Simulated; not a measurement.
# Ca2In2F8O4, r2SCAN: a self-consistent calculation at fixed positions

Program: an electronic-structure code (development build), plane waves with its own PAW datasets. The cell is a known structure type with other elements put in, at an estimated volume. It was generated, and needn't be a real material.

## Input

Lengths are in Å, energies in eV and positions fractional. Keys for the starting density, mixing and convergence are left out.

```yaml
crystal:
  lattice:
    - [5.073201, 0.0, 0.0]
    - [-2.399984, 6.568933, 0.0]
    - [-0.607131, -1.693268, 6.93671]
  atoms:
    - { symbol: Ca, position: [0.3562, 0.3876, 0.2225] }
    - { symbol: Ca, position: [0.6438, 0.6124, 0.7775] }
    - { symbol: In, position: [0.9945, 0.8281, 0.3384] }
    - { symbol: In, position: [0.0055, 0.1719, 0.6616] }
    - { symbol: F, position: [0.2315, 0.6851, 0.2942] }
    - { symbol: F, position: [0.7685, 0.3149, 0.7058] }
    - { symbol: F, position: [0.1998, 0.0205, 0.208] }
    - { symbol: F, position: [0.8002, 0.9795, 0.792] }
    - { symbol: F, position: [0.7342, 0.6746, 0.1146] }
    - { symbol: F, position: [0.2658, 0.3254, 0.8854] }
    - { symbol: F, position: [0.2343, 0.3701, 0.5394] }
    - { symbol: F, position: [0.7657, 0.6299, 0.4606] }
    - { symbol: O, position: [0.7835, 0.2524, 0.1499] }
    - { symbol: O, position: [0.2165, 0.7476, 0.8501] }
    - { symbol: O, position: [0.2202, 0.9948, 0.5884] }
    - { symbol: O, position: [0.7798, 0.0052, 0.4116] }
kpoints:
  mp_grid: { grid: [4, 3, 3], shift: [0.0, 0.0, 0.5] }
magnetization:
  spin_polarized: false
scf:
  occupations: { method: fermi_dirac, width: 0.0452 }
  lower_state_search: "off"
hamiltonian:
  pseudopotentials: { kind: paw }
  xc: r2scan
basis:
  ecutwfc: 500
```

## Result

- Free energy: -23609.8326 eV per cell, -1475.6145 eV per atom (its zero depends on the PAW datasets)
- Energy extrapolated to zero smearing: -23609.7260 eV per cell
- Valence electrons: 126
- k-points at the start of the run: 19
- Spin: not polarised

Electrons near each atom are the smooth valence density's integral over a sphere (radii in Å: Ca 1.40, In 1.40, F 0.96, O 0.95). The spheres may overlap, only waves up to 11 Å⁻¹ are summed, and the values aren't ionic charges.

| Atom | Electrons |
|---|---|
| Ca 1 | 8.33 |
| Ca 2 | 8.33 |
| In 3 | 13.22 |
| In 4 | 13.22 |
| F 5 | 6.81 |
| F 6 | 6.81 |
| F 7 | 6.79 |
| F 8 | 6.79 |
| F 9 | 6.82 |
| F 10 | 6.82 |
| F 11 | 6.82 |
| F 12 | 6.82 |
| O 13 | 5.16 |
| O 14 | 5.16 |
| O 15 | 5.53 |
| O 16 | 5.53 |

Long-wave Fourier components of the smooth valence density, as its integral over the cell times exp(-iG·r), in electrons:

| h k l | d, Å | Re | Im |
|---|---|---|---|
| 0 0 1 | 6.937 | -15.1 | 0.00 |
| 0 1 0 | 6.382 | 1.71 | 0.00 |
| 0 1 -1 | 5.374 | -24.1 | 0.00 |
| 1 0 0 | 4.701 | 20.2 | 0.00 |
| 1 -1 0 | 4.699 | 29.2 | 0.00 |
| 1 0 -1 | 4.226 | -4.18 | 0.00 |
| 0 1 1 | 4.224 | 9.16 | 0.00 |
| 1 -1 1 | 3.910 | -20.5 | 0.00 |
| 1 -1 -1 | 3.871 | 12.1 | 0.00 |
| 1 0 1 | 3.626 | -20.8 | 0.00 |
| 0 0 2 | 3.468 | -26.0 | 0.00 |
| 0 1 -2 | 3.405 | 20.2 | 0.00 |
| 1 1 0 | 3.256 | 10.6 | 0.00 |
| 1 1 -1 | 3.256 | -16.5 | 0.00 |

This state isn't known to be the ground state.
